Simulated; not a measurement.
# Ni3Ti3Te3, r2SCAN: a self-consistent calculation at fixed positions

Program: an electronic-structure code (development build), plane waves with its own PAW datasets. The cell is a known structure type with other elements put in, then strained and with its atoms displaced. It was generated, and needn't be a real material.

## Input

Lengths are in Å, energies in eV and positions fractional. Keys for the starting density, mixing and convergence are left out.

```yaml
crystal:
  lattice:
    - [6.484005, -0.000793, -0.009498]
    - [-3.242689, 5.62797, 0.010045]
    - [-0.005688, 0.003662, 3.889652]
  atoms:
    - { symbol: Ni, position: [0.252387, 0.015763, 0.00867] }
    - { symbol: Ni, position: [0.731823, 0.749174, 0.976413] }
    - { symbol: Ni, position: [0.000459, 0.237373, 0.00969] }
    - { symbol: Ti, position: [0.590499, 0.992793, 0.50505] }
    - { symbol: Ti, position: [0.422345, 0.413277, 0.478311] }
    - { symbol: Ti, position: [0.006089, 0.586571, 0.491159] }
    - { symbol: Te, position: [0.996717, 0.999195, 0.489664] }
    - { symbol: Te, position: [0.318914, 0.664741, 0.017168] }
    - { symbol: Te, position: [0.662775, 0.318257, 0.015847] }
kpoints:
  mp_grid: { grid: [3, 3, 5], shift: [0.5, 0.5, 0.0] }
magnetization:
  spin_polarized: false
scf:
  occupations: { method: gaussian, width: 0.0393 }
  lower_state_search: "off"
hamiltonian:
  pseudopotentials: { kind: paw }
  xc: r2scan
basis:
  ecutwfc: 500
```

## Result

- Free energy: -46035.6408 eV per cell, -5115.0712 eV per atom (its zero depends on the PAW datasets)
- Energy extrapolated to zero smearing: -46035.6376 eV per cell
- Valence electrons: 138
- k-points at the start of the run: 23
- Spin: not polarised

Electrons near each atom are the smooth valence density's integral over a sphere (radii in Å: Ni 1.38, Ti 1.40, Te 1.40). The spheres may overlap, only waves up to 11 Å⁻¹ are summed, and the values aren't ionic charges.

| Atom | Electrons |
|---|---|
| Ni 1 | 18.04 |
| Ni 2 | 17.92 |
| Ni 3 | 18.05 |
| Ti 4 | 11.03 |
| Ti 5 | 10.95 |
| Ti 6 | 11.01 |
| Te 7 | 14.61 |
| Te 8 | 14.56 |
| Te 9 | 14.55 |

Long-wave Fourier components of the smooth valence density, as its integral over the cell times exp(-iG·r), in electrons:

| h k l | d, Å | Re | Im |
|---|---|---|---|
| 0 1 0 | 5.628 | 11.4 | -1.73 |
| 1 -1 0 | 5.619 | 10.4 | 2.31 |
| 1 0 0 | 5.618 | 7.77 | -0.28 |
| 0 0 1 | 3.890 | 30.4 | -4.03 |
| 1 -2 0 | 3.248 | 11.2 | -10.7 |
| 1 1 0 | 3.247 | 5.95 | -12.6 |
| 2 -1 0 | 3.242 | 2.60 | 14.7 |
| 1 -1 -1 | 3.203 | 1.11 | -0.55 |
| 0 1 1 | 3.203 | -1.91 | -1.44 |
| 1 0 -1 | 3.200 | 2.26 | -0.80 |
| 0 1 -1 | 3.197 | 4.79 | -3.42 |
| 1 0 1 | 3.196 | -4.97 | -1.76 |
| 1 -1 1 | 3.193 | 0.17 | 2.62 |
| 0 2 0 | 2.814 | -1.28 | -5.24 |

This state isn't known to be the ground state.
